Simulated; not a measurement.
# TeNi2P2, PBE: a self-consistent calculation at fixed positions

Program: an electronic-structure code (development build), plane waves with its own PAW datasets. The cell is a known structure type with other elements put in, at an estimated volume. It was generated, and needn't be a real material.

## Input

Lengths are in Å, energies in eV and positions fractional. Keys for the starting density, mixing and convergence are left out.

```yaml
crystal:
  lattice:
    - [0.0, 3.982064, 0.0]
    - [3.982064, 0.0, 0.0]
    - [1.991032, 1.991032, -4.831166]
  atoms:
    - { symbol: Te, position: [0.0, 0.0, 0.0] }
    - { symbol: Ni, position: [0.75, 0.25, 0.5] }
    - { symbol: Ni, position: [0.25, 0.75, 0.5] }
    - { symbol: P, position: [0.376, 0.376, 0.248] }
    - { symbol: P, position: [0.624, 0.624, 0.752] }
kpoints:
  mp_grid: { grid: [5, 5, 4], shift: [0.0, 0.0, 0.0] }
magnetization:
  spin_polarized: false
scf:
  occupations: { method: fermi_dirac }
  lower_state_search: "off"
hamiltonian:
  pseudopotentials: { kind: paw }
  xc: pbe
basis:
  ecutwfc: 420
```

## Result

- Free energy: -20170.7845 eV per cell, -4034.1569 eV per atom (its zero depends on the PAW datasets)
- Energy extrapolated to zero smearing: -20170.7257 eV per cell
- Valence electrons: 62
- k-points at the start of the run: 33
- Spin: not polarised

Electrons near each atom are the smooth valence density's integral over a sphere (radii in Å: Te 1.40, Ni 1.38, P 1.39). The spheres may overlap, only waves up to 11 Å⁻¹ are summed, and the values aren't ionic charges.

| Atom | Electrons |
|---|---|
| Te 1 | 13.98 |
| Ni 2 | 17.81 |
| Ni 3 | 17.81 |
| P 4 | 4.71 |
| P 5 | 4.71 |

Long-wave Fourier components of the smooth valence density, as its integral over the cell times exp(-iG·r), in electrons:

| h k l | d, Å | Re | Im |
|---|---|---|---|
| 0 0 1 | 4.831 | -19.3 | 0.00 |
| 0 1 0 | 3.682 | 7.35 | 0.00 |
| 0 1 1 | 3.682 | 7.35 | 0.00 |
| 1 0 0 | 3.682 | 7.35 | 0.00 |
| 1 0 1 | 3.682 | 7.35 | 0.00 |
| 1 1 1 | 2.816 | -14.6 | 0.00 |
| 1 -1 0 | 2.816 | -14.6 | 0.00 |
| 0 1 2 | 2.504 | 9.33 | 0.00 |
| 0 1 -1 | 2.504 | 9.32 | 0.00 |
| 1 0 2 | 2.504 | 9.33 | 0.00 |
| 1 0 -1 | 2.504 | 9.32 | 0.00 |
| 1 1 0 | 2.433 | 31.8 | 0.00 |
| 1 1 2 | 2.433 | 31.8 | 0.00 |
| 1 -1 1 | 2.433 | 31.8 | 0.00 |

This state isn't known to be the ground state.
